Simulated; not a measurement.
# CsRb3Se6Ge2, PBE: a self-consistent calculation at fixed positions

Program: an electronic-structure code (development build), plane waves with its own PAW datasets. The cell is a crystal's, with a point defect. It was generated, and needn't be a real material.

## Input

Lengths are in Å, energies in eV and positions fractional. Keys for the starting density, mixing and convergence are left out.

```yaml
crystal:
  lattice:
    - [0.002792, 7.185379, -0.017555]
    - [6.991676, -3.589972, 0.012908]
    - [-1.313407, 3.612452, -8.302943]
  atoms:
    - { symbol: Cs, position: [0.838884, 0.442864, 0.801851] }
    - { symbol: Rb, position: [0.173807, 0.561527, 0.181278] }
    - { symbol: Se, position: [0.116588, 0.815125, 0.596976] }
    - { symbol: Se, position: [0.881557, 0.180655, 0.403381] }
    - { symbol: Ge, position: [0.128732, 0.040606, 0.802613] }
    - { symbol: Ge, position: [0.854572, 0.942933, 0.189981] }
    - { symbol: Se, position: [0.293443, 0.007281, 0.00486] }
    - { symbol: Se, position: [0.700992, 0.994382, 0.990844] }
    - { symbol: Rb, position: [0.566532, 0.798107, 0.644406] }
    - { symbol: Rb, position: [0.390632, 0.192494, 0.381225] }
    - { symbol: Se, position: [0.29127, 0.361582, 0.779254] }
    - { symbol: Se, position: [0.694582, 0.623633, 0.225525] }
kpoints:
  mp_grid: { grid: [3, 3, 2], shift: [0.0, 0.5, 0.5] }
magnetization:
  spin_polarized: false
scf:
  occupations: { method: fermi_dirac }
  lower_state_search: "off"
hamiltonian:
  pseudopotentials: { kind: paw }
  xc: pbe
basis:
  ecutwfc: 420
```

## Result

- Free energy: -56886.5701 eV per cell, -4740.5475 eV per atom (its zero depends on the PAW datasets)
- Energy extrapolated to zero smearing: -56886.5606 eV per cell
- Valence electrons: 160
- k-points at the start of the run: 9
- Spin: not polarised

Electrons near each atom are the smooth valence density's integral over a sphere (radii in Å: Cs 1.40, Rb 1.40, Se 1.40, Ge 1.40). The spheres may overlap, only waves up to 11 Å⁻¹ are summed, and the values aren't ionic charges.

| Atom | Electrons |
|---|---|
| Cs 1 | 6.70 |
| Rb 2 | 7.45 |
| Se 3 | 15.20 |
| Se 4 | 15.08 |
| Ge 5 | 13.10 |
| Ge 6 | 12.95 |
| Se 7 | 14.88 |
| Se 8 | 14.88 |
| Rb 9 | 7.44 |
| Rb 10 | 7.46 |
| Se 11 | 15.09 |
| Se 12 | 15.04 |

Long-wave Fourier components of the smooth valence density, as its integral over the cell times exp(-iG·r), in electrons:

| h k l | d, Å | Re | Im |
|---|---|---|---|
| 0 0 1 | 8.293 | 14.7 | 1.45 |
| 0 1 0 | 6.906 | 37.1 | 0.77 |
| 1 -1 1 | 6.106 | 18.2 | 0.36 |
| 1 0 0 | 6.094 | 15.4 | -1.88 |
| 1 0 1 | 5.822 | 27.2 | 1.75 |
| 1 -1 0 | 5.800 | 23.6 | 0.80 |
| 0 1 -1 | 5.772 | 8.41 | -0.95 |
| 0 1 1 | 4.939 | 22.8 | 2.84 |
| 1 -1 2 | 4.344 | -46.0 | 0.64 |
| 1 0 -1 | 4.327 | -47.6 | -0.56 |
| 0 0 2 | 4.147 | -15.0 | -0.61 |
| 1 0 2 | 4.043 | -7.16 | -0.80 |
| 1 -1 -1 | 4.025 | -5.09 | 1.75 |
| 1 1 0 | 3.891 | 1.13 | -0.33 |

This state isn't known to be the ground state.
